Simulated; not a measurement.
# Ga3K3La3, PBE with spin-orbit coupling: a self-consistent calculation at fixed positions

Program: an electronic-structure code (development build), plane waves with its own PAW datasets. The cell is a known structure type with other elements put in, at an estimated volume. It was generated, and needn't be a real material.

## Input

Lengths are in Å, energies in eV and positions fractional. Keys for the starting density, mixing and convergence are left out.

```yaml
crystal:
  lattice:
    - [8.416005, 0.0, 0.0]
    - [-4.208003, 7.28848, 0.0]
    - [0.0, 0.0, 5.088129]
  atoms:
    - { symbol: Ga, position: [0.3333, 0.6667, 0.5] }
    - { symbol: Ga, position: [0.6667, 0.3333, 0.5] }
    - { symbol: Ga, position: [0.0, 0.0, 0.0] }
    - { symbol: K, position: [0.2415, 0.0, 0.5] }
    - { symbol: K, position: [0.7585, 0.7585, 0.5] }
    - { symbol: K, position: [0.0, 0.2415, 0.5] }
    - { symbol: La, position: [0.57829, 0.0, 0.0] }
    - { symbol: La, position: [0.42171, 0.42171, 0.0] }
    - { symbol: La, position: [0.0, 0.57829, 0.0] }
kpoints:
  mp_grid: { grid: [3, 3, 4], shift: [0.0, 0.0, 0.0] }
magnetization:
  noncollinear: true
  spin_orbit: true
scf:
  occupations: { method: fermi_dirac }
hamiltonian:
  pseudopotentials: { kind: paw_fr }
  xc: pbe
basis:
  ecutwfc: 420
```

## Result

- Free energy: -34727.8757 eV per cell, -3858.6529 eV per atom (its zero depends on the PAW datasets)
- Energy extrapolated to zero smearing: -34727.6884 eV per cell
- Valence electrons: 99
- k-points at the start of the run: 12
- Spin: spinor wavefunctions, with every site's spin moment under 0.01 μB

Electrons near each atom are the smooth valence density's integral over a sphere (radii in Å: Ga 1.40, K 1.40, La 1.40). The spheres may overlap, only waves up to 11 Å⁻¹ are summed, and the values aren't ionic charges.

| Atom | Electrons |
|---|---|
| Ga 1 | 11.80 |
| Ga 2 | 11.80 |
| Ga 3 | 11.83 |
| K 4 | 7.93 |
| K 5 | 7.93 |
| K 6 | 7.93 |
| La 7 | 8.10 |
| La 8 | 8.10 |
| La 9 | 8.10 |

Long-wave Fourier components of the smooth valence density, as its integral over the cell times exp(-iG·r), in electrons:

| h k l | d, Å | Re | Im |
|---|---|---|---|
| 0 1 0 | 7.288 | 1.87 | 0.00 |
| 1 0 0 | 7.288 | 1.87 | 0.00 |
| 1 -1 0 | 7.288 | 1.86 | 0.00 |
| 0 0 1 | 5.088 | -10.4 | 0.00 |
| 1 1 0 | 4.208 | 18.9 | -1.10 |
| 1 -2 0 | 4.208 | 18.9 | -1.10 |
| 2 -1 0 | 4.208 | 18.9 | 1.10 |
| 0 1 1 | 4.172 | 9.59 | 0.00 |
| 0 1 -1 | 4.172 | 9.59 | 0.00 |
| 1 0 1 | 4.172 | 9.59 | 0.00 |
| 1 0 -1 | 4.172 | 9.59 | 0.00 |
| 1 -1 1 | 4.172 | 9.60 | 0.00 |
| 1 -1 -1 | 4.172 | 9.60 | 0.00 |
| 0 2 0 | 3.644 | 5.19 | 0.00 |

This state isn't known to be the ground state.
